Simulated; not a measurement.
# Cl8Cr2, PBE +U: a self-consistent calculation at fixed positions

Program: an electronic-structure code (development build), plane waves with its own PAW datasets. The cell is a known structure type with other elements put in, at an estimated volume. It was generated, and needn't be a real material.

## Input

Lengths are in Å, energies in eV and positions fractional. Keys for the starting density, mixing and convergence are left out.

```yaml
crystal:
  lattice:
    - [0.0, 6.80645431, 0.0]
    - [3.91219951, -3.40322665, 4.41279321]
    - [4.20806035, 3.40322665, -4.41279321]
  atoms:
    - { symbol: Cl, position: [0.66734, 0.19182, 0.85714], spin: 0.0 }
    - { symbol: Cl, position: [0.33266, 0.80818, 0.14286], spin: 0.0 }
    - { symbol: Cl, position: [0.26673, 0.7441, 0.69806], spin: 0.0 }
    - { symbol: Cl, position: [0.22069, 0.2559, 0.30194], spin: 0.0 }
    - { symbol: Cl, position: [0.73327, 0.2559, 0.30194], spin: 0.0 }
    - { symbol: Cl, position: [0.77931, 0.7441, 0.69806], spin: 0.0 }
    - { symbol: Cl, position: [0.2132, 0.24133, 0.81493], spin: 0.0 }
    - { symbol: Cl, position: [0.7868, 0.75867, 0.18507], spin: 0.0 }
    - { symbol: Cr, position: [0.22198, 0.0, 0.0], spin: 3.0 }
    - { symbol: Cr, position: [0.77802, 0.0, 0.0], spin: 3.0 }
kpoints:
  mp_grid: { grid: [4, 3, 3], shift: [0.5, 0.0, 0.5] }
magnetization:
  spin_polarized: true
scf:
  occupations: { method: fermi_dirac }
hamiltonian:
  pseudopotentials: { kind: paw }
  xc: pbe
  hubbard:
    projectors: atomic
    sites: [{ species: Cr, l: d, u_eff: 4.31 }]
    double_counting: amf
basis:
  ecutwfc: 420
```

## Result

- Free energy: -15400.8243 eV per cell, -1540.0824 eV per atom (its zero depends on the PAW datasets)
- Energy extrapolated to zero smearing: -15400.6919 eV per cell
- Valence electrons: 84
- k-points at the start of the run: 18 (the crystal's symmetry wasn't imposed)
- Spin: collinear
- Total spin moment of the cell: about 0.8 μB

Electrons near each atom are the smooth valence density's integral over a sphere (radii in Å: Cl 1.28, Cr 1.40). The spheres may overlap, only waves up to 11 Å⁻¹ are summed, and the values aren't ionic charges. The spin moments are the program's own, from other spheres that don't overlap.

| Atom | Electrons | Spin moment, μB |
|---|---|---|
| Cl 1 | 6.19 | 0.01 |
| Cl 2 | 6.19 | 0.01 |
| Cl 3 | 6.10 | -0.11 |
| Cl 4 | 6.10 | -0.11 |
| Cl 5 | 6.10 | -0.19 |
| Cl 6 | 6.10 | -0.19 |
| Cl 7 | 6.18 | 0.01 |
| Cl 8 | 6.18 | 0.01 |
| Cr 9 | 13.31 | 0.70 |
| Cr 10 | 13.31 | 0.60 |

Long-wave Fourier components of the smooth valence density, as the integral over the cell of the density times exp(-iG·r), in electrons:

| h k l | d, Å | Re | Im |
|---|---|---|---|
| 0 0 1 | 6.076 | 29.0 | 0.00 |
| 0 1 0 | 5.877 | 28.3 | 0.00 |
| 1 0 0 | 5.390 | 2.07 | -0.01 |
| 1 -1 1 | 5.390 | 2.07 | -0.01 |
| 1 0 1 | 5.215 | 3.89 | 0.00 |
| 1 -1 0 | 5.215 | 3.89 | 0.00 |
| 0 1 -1 | 4.413 | 27.5 | 0.00 |
| 0 1 1 | 4.058 | 21.4 | 0.00 |
| 1 0 -1 | 3.405 | -0.34 | 0.00 |
| 1 -1 2 | 3.405 | -0.34 | 0.00 |
| 2 -1 1 | 3.403 | -18.4 | 0.00 |
| 1 1 0 | 3.333 | 0.87 | 0.00 |
| 1 -2 1 | 3.333 | 0.87 | 0.00 |
| 1 -1 -1 | 3.274 | 1.44 | 0.00 |

This state isn't known to be the ground state.
